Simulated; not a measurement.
# Dy4Ge8Ni4, r2SCAN: a self-consistent calculation at fixed positions

Program: an electronic-structure code (development build), plane waves with its own PAW datasets. The cell is disordered. It was generated, and needn't be a real material.

## Input

Lengths are in Å, energies in eV and positions fractional. Keys for the starting density, mixing and convergence are left out.

```yaml
crystal:
  lattice:
    - [6.743855, 1.324562, -2.269975]
    - [0.366705, 6.956889, 0.562712]
    - [0.668593, -0.18447, 6.302006]
  atoms:
    - { symbol: Dy, position: [0.269757, 0.861796, 0.790627] }
    - { symbol: Dy, position: [0.929991, 0.170056, 0.998422] }
    - { symbol: Dy, position: [0.305175, 0.392056, 0.928068] }
    - { symbol: Dy, position: [0.221509, 0.769627, 0.284381] }
    - { symbol: Ge, position: [0.821381, 0.786746, 0.841104] }
    - { symbol: Ge, position: [0.589216, 0.846423, 0.491453] }
    - { symbol: Ge, position: [0.100574, 0.239314, 0.561956] }
    - { symbol: Ge, position: [0.610513, 0.207867, 0.297267] }
    - { symbol: Ge, position: [0.292868, 0.155071, 0.30241] }
    - { symbol: Ge, position: [0.992781, 0.664816, 0.569323] }
    - { symbol: Ge, position: [0.635086, 0.526686, 0.830135] }
    - { symbol: Ge, position: [0.940313, 0.542523, 0.155217] }
    - { symbol: Ni, position: [0.58545, 0.686231, 0.153778] }
    - { symbol: Ni, position: [0.434502, 0.401606, 0.529666] }
    - { symbol: Ni, position: [0.776795, 0.44777, 0.461441] }
    - { symbol: Ni, position: [0.592687, 0.013738, 0.992794] }
kpoints:
  mp_grid: { grid: [3, 3, 3], shift: [0.0, 0.0, 0.0] }
magnetization:
  spin_polarized: false
scf:
  occupations: { method: gaussian, width: 0.0513 }
hamiltonian:
  pseudopotentials: { kind: paw }
  xc: r2scan
basis:
  ecutwfc: 500
```

## Result

- Free energy: -100257.6308 eV per cell, -6266.1019 eV per atom (its zero depends on the PAW datasets)
- Energy extrapolated to zero smearing: -100257.5865 eV per cell
- Valence electrons: 264
- k-points at the start of the run: 14
- Spin: not polarised

Electrons near each atom are the smooth valence density's integral over a sphere (radii in Å: Dy 1.40, Ge 1.40, Ni 1.38). The spheres may overlap, only waves up to 11 Å⁻¹ are summed, and the values aren't ionic charges.

| Atom | Electrons |
|---|---|
| Dy 1 | 17.92 |
| Dy 2 | 17.89 |
| Dy 3 | 17.96 |
| Dy 4 | 17.98 |
| Ge 5 | 13.28 |
| Ge 6 | 12.99 |
| Ge 7 | 13.06 |
| Ge 8 | 13.11 |
| Ge 9 | 13.27 |
| Ge 10 | 13.07 |
| Ge 11 | 13.15 |
| Ge 12 | 13.17 |
| Ni 13 | 17.74 |
| Ni 14 | 17.55 |
| Ni 15 | 17.72 |
| Ni 16 | 17.60 |

Long-wave Fourier components of the smooth valence density, as its integral over the cell times exp(-iG·r), in electrons:

| h k l | d, Å | Re | Im |
|---|---|---|---|
| 1 0 0 | 6.883 | -22.4 | 4.90 |
| 0 1 0 | 6.801 | -21.1 | 7.13 |
| 0 0 1 | 6.151 | 3.94 | -9.66 |
| 1 1 0 | 5.492 | -13.9 | -15.4 |
| 1 0 -1 | 5.242 | -5.49 | 1.21 |
| 0 1 1 | 4.825 | 15.6 | 4.36 |
| 1 -1 0 | 4.373 | 3.42 | -11.6 |
| 0 1 -1 | 4.338 | 29.6 | 5.56 |
| 1 1 -1 | 4.322 | 5.74 | 1.41 |
| 1 0 1 | 4.128 | 2.03 | 19.5 |
| 1 -1 -1 | 4.000 | 7.80 | 7.65 |
| 1 1 1 | 3.903 | -7.62 | 8.42 |
| 2 0 0 | 3.442 | -8.51 | -11.0 |
| 0 2 0 | 3.400 | -22.0 | 8.55 |

This state isn't known to be the ground state.
